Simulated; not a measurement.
# Cr2Mn2F10, a composed functional: a self-consistent calculation at fixed positions

Program: an electronic-structure code (development build), plane waves with its own PAW datasets. The cell is a slab in vacuum. It was generated, and needn't be a real material.

## Input

Lengths are in Å, energies in eV and positions fractional. Keys for the starting density, mixing and convergence are left out.

```yaml
crystal:
  lattice:
    - [7.234308, 0.0, 0.0]
    - [1.944577, -5.082333, 0.0]
    - [0.0, 0.0, 20.94542022]
  atoms:
    - { symbol: Cr, position: [0.070193, 0.104539, 0.48134939] }
    - { symbol: Cr, position: [0.592837, 0.094612, 0.48069291] }
    - { symbol: Mn, position: [0.933986, 0.721403, 0.59418336] }
    - { symbol: Mn, position: [0.430129, 0.725272, 0.58980074] }
    - { symbol: F, position: [0.832768, 0.140897, 0.46018381] }
    - { symbol: F, position: [0.359643, 0.056714, 0.50354736] }
    - { symbol: F, position: [0.054436, 0.33973, 0.41271026] }
    - { symbol: F, position: [0.49107, 0.2961, 0.40581664] }
    - { symbol: F, position: [0.102513, 0.844983, 0.54982104] }
    - { symbol: F, position: [0.693182, 0.869563, 0.55692065] }
    - { symbol: F, position: [0.020015, 0.364798, 0.54208941] }
    - { symbol: F, position: [0.68056, 0.747078, 0.42724811] }
    - { symbol: F, position: [0.137743, 0.826692, 0.41508983] }
    - { symbol: F, position: [0.479744, 0.417777, 0.51804364] }
kpoints:
  mp_grid: { grid: [3, 4, 1], shift: [0.0, 0.5, 0.0] }
magnetization:
  spin_polarized: false
scf:
  occupations: { method: fermi_dirac }
  lower_state_search: "off"
hamiltonian:
  pseudopotentials: { kind: paw }
  xc: { exchange: r2scan, correlation: pbe }
efield:
  axis: 3
  dipole_correction: true
basis:
  ecutwfc: 500
```

## Result

- Free energy: -22657.0012 eV per cell, -1618.3572 eV per atom (its zero depends on the PAW datasets)
- Energy extrapolated to zero smearing: -22656.7192 eV per cell
- Valence electrons: 128
- k-points at the start of the run: 6
- Spin: not polarised

Electrons near each atom are the smooth valence density's integral over a sphere (radii in Å: Cr 1.40, Mn 1.40, F 0.96). The spheres may overlap, only waves up to 11 Å⁻¹ are summed, and the values aren't ionic charges.

| Atom | Electrons |
|---|---|
| Cr 1 | 14.49 |
| Cr 2 | 14.23 |
| Mn 3 | 14.72 |
| Mn 4 | 13.75 |
| F 5 | 6.82 |
| F 6 | 6.79 |
| F 7 | 6.60 |
| F 8 | 6.60 |
| F 9 | 6.80 |
| F 10 | 6.81 |
| F 11 | 6.76 |
| F 12 | 6.58 |
| F 13 | 6.59 |
| F 14 | 6.75 |

Long-wave Fourier components of the smooth valence density, as its integral over the cell times exp(-iG·r), in electrons:

| h k l | d, Å | Re | Im |
|---|---|---|---|
| 0 0 1 | 20.945 | -117 | 4.07 |
| 0 0 2 | 10.473 | 86.9 | -6.18 |
| 0 0 3 | 6.982 | -48.1 | 5.56 |
| 1 0 0 | 6.757 | 4.29 | 0.75 |
| 1 0 1 | 6.430 | -3.65 | -0.05 |
| 1 0 -1 | 6.430 | -3.35 | -1.60 |
| 1 0 2 | 5.678 | 0.98 | -0.13 |
| 1 0 -2 | 5.678 | 1.81 | 1.99 |
| 0 0 4 | 5.236 | 11.8 | -2.84 |
| 0 1 0 | 5.082 | 20.1 | 7.20 |
| 1 1 0 | 5.012 | -1.12 | 3.25 |
| 0 1 1 | 4.939 | -39.2 | -6.43 |
| 0 1 -1 | 4.939 | -1.89 | -0.15 |
| 1 1 1 | 4.875 | 0.98 | -4.14 |

This state isn't known to be the ground state.
